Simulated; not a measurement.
# SRh, a composed functional: a self-consistent calculation at fixed positions

Program: an electronic-structure code (development build), plane waves with its own PAW datasets. The cell is a known structure type with other elements put in, at an estimated volume. It was generated, and needn't be a real material.

## Input

Lengths are in Å, energies in eV and positions fractional. Keys for the starting density, mixing and convergence are left out.

```yaml
crystal:
  lattice:
    - [0.0, 2.468008, 2.468008]
    - [2.468008, 0.0, 2.468008]
    - [2.468008, 2.468008, 0.0]
  atoms:
    - { symbol: S, position: [0.0, 0.0, 0.0], spin: 0.0 }
    - { symbol: Rh, position: [0.5, 0.5, 0.5], spin: 1.0 }
kpoints:
  mp_grid: { grid: [6, 6, 6], shift: [0, 0, 0] }
magnetization:
  spin_polarized: true
scf:
  occupations: { method: fermi_dirac }
hamiltonian:
  pseudopotentials: { kind: paw }
  xc: { preset: r2scan0, exx: 0.37 }
basis:
  ecutwfc: 500
```

## Result

- Free energy: -7319.1661 eV per cell, -3659.5831 eV per atom (its zero depends on the PAW datasets)
- Energy extrapolated to zero smearing: -7319.1640 eV per cell
- Valence electrons: 23
- k-points at the start of the run: 16
- Spin: collinear
- Total spin moment of the cell: about 0.9 μB

Electrons near each atom are the smooth valence density's integral over a sphere (radii in Å: S 1.32, Rh 1.40). The spheres may overlap, only waves up to 11 Å⁻¹ are summed, and the values aren't ionic charges. The spin moments are the program's own, from other spheres that don't overlap.

| Atom | Electrons | Spin moment, μB |
|---|---|---|
| S 1 | 5.59 | -0.04 |
| Rh 2 | 16.27 | 0.86 |

Long-wave Fourier components of the smooth valence density, as its integral over the cell times exp(-iG·r), in electrons:

| h k l | d, Å | Re | Im |
|---|---|---|---|
| 0 0 1 | 2.850 | -7.89 | 0.00 |
| 0 1 0 | 2.850 | -7.89 | 0.00 |
| 1 0 0 | 2.850 | -7.89 | 0.00 |
| 1 1 1 | 2.850 | -7.89 | 0.00 |
| 0 1 1 | 2.468 | 10.5 | 0.00 |
| 1 0 1 | 2.468 | 10.5 | 0.00 |
| 1 1 0 | 2.468 | 10.5 | 0.00 |
| 0 1 -1 | 1.745 | 5.63 | 0.00 |
| 1 0 -1 | 1.745 | 5.63 | 0.00 |
| 1 1 2 | 1.745 | 5.63 | 0.00 |
| 1 2 1 | 1.745 | 5.63 | 0.00 |
| 1 -1 0 | 1.745 | 5.63 | 0.00 |
| 2 1 1 | 1.745 | 5.63 | 0.00 |
| 0 1 2 | 1.488 | -3.75 | 0.00 |

This state isn't known to be the ground state.
